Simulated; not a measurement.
# NdHg2SiC, PBE: a self-consistent calculation at fixed positions

Program: an electronic-structure code (development build), plane waves with its own PAW datasets. The cell is a crystal's, with a point defect. It was generated, and needn't be a real material.

## Input

Lengths are in Å, energies in eV and positions fractional. Keys for the starting density, mixing and convergence are left out.

```yaml
crystal:
  lattice:
    - [-2.304032, 3.29604, 4.788082]
    - [4.245953, -0.067886, -0.11533]
    - [2.200035, 3.341689, -4.865796]
  atoms:
    - { symbol: Nd, position: [0.314849, 0.81679, 0.677665] }
    - { symbol: Hg, position: [0.80746, 0.489953, 0.793651] }
    - { symbol: Hg, position: [0.197675, 0.49891, 0.200903] }
    - { symbol: Si, position: [0.007393, 0.012843, 0.994972] }
    - { symbol: C, position: [0.525863, 0.512682, 0.502207] }
kpoints:
  mp_grid: { grid: [4, 5, 3], shift: [0.0, 0.0, 0.0] }
magnetization:
  spin_polarized: false
scf:
  occupations: { method: fermi_dirac }
  lower_state_search: "off"
hamiltonian:
  pseudopotentials: { kind: paw }
  xc: pbe
basis:
  ecutwfc: 420
```

## Result

- Free energy: -35837.9637 eV per cell, -7167.5927 eV per atom (its zero depends on the PAW datasets)
- Energy extrapolated to zero smearing: -35837.6328 eV per cell
- Valence electrons: 62
- k-points at the start of the run: 31
- Spin: not polarised

Electrons near each atom are the smooth valence density's integral over a sphere (radii in Å: Nd 1.40, Hg 1.40, Si 1.40, C 1.06). The spheres may overlap, only waves up to 11 Å⁻¹ are summed, and the values aren't ionic charges.

| Atom | Electrons |
|---|---|
| Nd 1 | 11.45 |
| Hg 2 | 19.08 |
| Hg 3 | 18.91 |
| Si 4 | 3.43 |
| C 5 | 3.71 |

Long-wave Fourier components of the smooth valence density, as its integral over the cell times exp(-iG·r), in electrons:

| h k l | d, Å | Re | Im |
|---|---|---|---|
| 0 0 1 | 5.508 | 4.38 | 9.84 |
| 1 0 0 | 5.381 | 6.56 | -9.40 |
| 1 0 -1 | 4.763 | 31.8 | 5.67 |
| 1 -1 -1 | 3.955 | -27.1 | 9.99 |
| 0 1 0 | 3.797 | -26.9 | 6.57 |
| 1 -1 0 | 3.626 | -13.9 | 0.26 |
| 0 1 1 | 3.521 | -10.7 | -1.00 |
| 1 0 1 | 3.317 | -9.99 | -0.16 |
| 2 -1 -1 | 2.933 | -2.69 | -4.43 |
| 1 -1 -2 | 2.914 | 2.12 | -4.61 |
| 1 0 -2 | 2.892 | 10.4 | 1.39 |
| 0 1 -1 | 2.840 | -0.55 | -5.02 |
| 2 0 -1 | 2.837 | 13.8 | 1.76 |
| 1 1 0 | 2.755 | -0.47 | -4.94 |

This state isn't known to be the ground state.
